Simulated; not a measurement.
# S4Ti2Ag2, PBE +U: a self-consistent calculation at fixed positions

Program: an electronic-structure code (development build), plane waves with its own PAW datasets. The cell is a known structure type with other elements put in, at an estimated volume. It was generated, and needn't be a real material.

## Input

Lengths are in Å, energies in eV and positions fractional. Keys for the starting density, mixing and convergence are left out.

```yaml
crystal:
  lattice:
    - [3.937397, 3.929063, 0.0]
    - [3.937397, -3.929063, 0.0]
    - [3.790668, 0.0, -4.779209]
  atoms:
    - { symbol: S, position: [0.998, 0.68, 0.773] }
    - { symbol: S, position: [0.68, 0.998, 0.273] }
    - { symbol: Ti, position: [0.6173, 0.3747, 0.989], spin: 1.0 }
    - { symbol: Ti, position: [0.3747, 0.6173, 0.489], spin: -1.0 }
    - { symbol: S, position: [0.511, 0.275, 0.713] }
    - { symbol: S, position: [0.275, 0.511, 0.213] }
    - { symbol: Ag, position: [0.0947, 0.9053, 0.0] }
    - { symbol: Ag, position: [0.9053, 0.0947, 0.5] }
kpoints:
  mp_grid: { grid: [4, 4, 4], shift: [0.5, 0.5, 0.0] }
magnetization:
  spin_polarized: true
scf:
  occupations: { method: cold, width: 0.0414 }
hamiltonian:
  pseudopotentials: { kind: paw }
  xc: pbe
  hubbard:
    projectors: atomic
    sites: [{ species: Ti, l: d, u_eff: 6.1 }]
    double_counting: amf
basis:
  ecutwfc: 420
```

## Result

- Free energy: -23794.3154 eV per cell, -2974.2894 eV per atom (its zero depends on the PAW datasets)
- Energy extrapolated to zero smearing: -23794.3154 eV per cell
- Valence electrons: 86
- k-points at the start of the run: 32
- Spin: collinear
- Total spin moment of the cell: about 0.0 μB

Electrons near each atom are the smooth valence density's integral over a sphere (radii in Å: S 1.32, Ti 1.40, Ag 1.40). The spheres may overlap, only waves up to 11 Å⁻¹ are summed, and the values aren't ionic charges. The spin moments are the program's own, from other spheres that don't overlap.

| Atom | Electrons | Spin moment, μB |
|---|---|---|
| S 1 | 5.77 | 0.00 |
| S 2 | 5.77 | 0.00 |
| Ti 3 | 11.63 | 0.32 |
| Ti 4 | 11.63 | -0.32 |
| S 5 | 5.69 | 0.00 |
| S 6 | 5.69 | 0.00 |
| Ag 7 | 18.22 | 0.00 |
| Ag 8 | 18.22 | 0.00 |

Long-wave Fourier components of the smooth valence density, as its integral over the cell times exp(-iG·r), in electrons:

| h k l | d, Å | Re | Im |
|---|---|---|---|
| 0 1 0 | 4.853 | 10.0 | -0.36 |
| 1 0 0 | 4.853 | 10.0 | -0.36 |
| 0 1 1 | 4.762 | 0.12 | 3.75 |
| 1 0 1 | 4.762 | -0.12 | -3.75 |
| 1 -1 0 | 3.929 | 9.34 | 0.00 |
| 1 1 0 | 3.085 | 39.5 | 11.3 |
| 1 -1 1 | 3.035 | 11.2 | -37.8 |
| 1 -1 -1 | 3.035 | -11.2 | -37.8 |
| 1 1 2 | 2.993 | 41.8 | -7.75 |
| 0 1 -1 | 2.791 | -1.67 | 5.99 |
| 1 0 -1 | 2.791 | 1.67 | -5.99 |
| 0 2 1 | 2.781 | -0.31 | 27.1 |
| 2 0 1 | 2.781 | 0.31 | -27.1 |
| 0 1 2 | 2.739 | 9.24 | -0.21 |

This state isn't known to be the ground state.
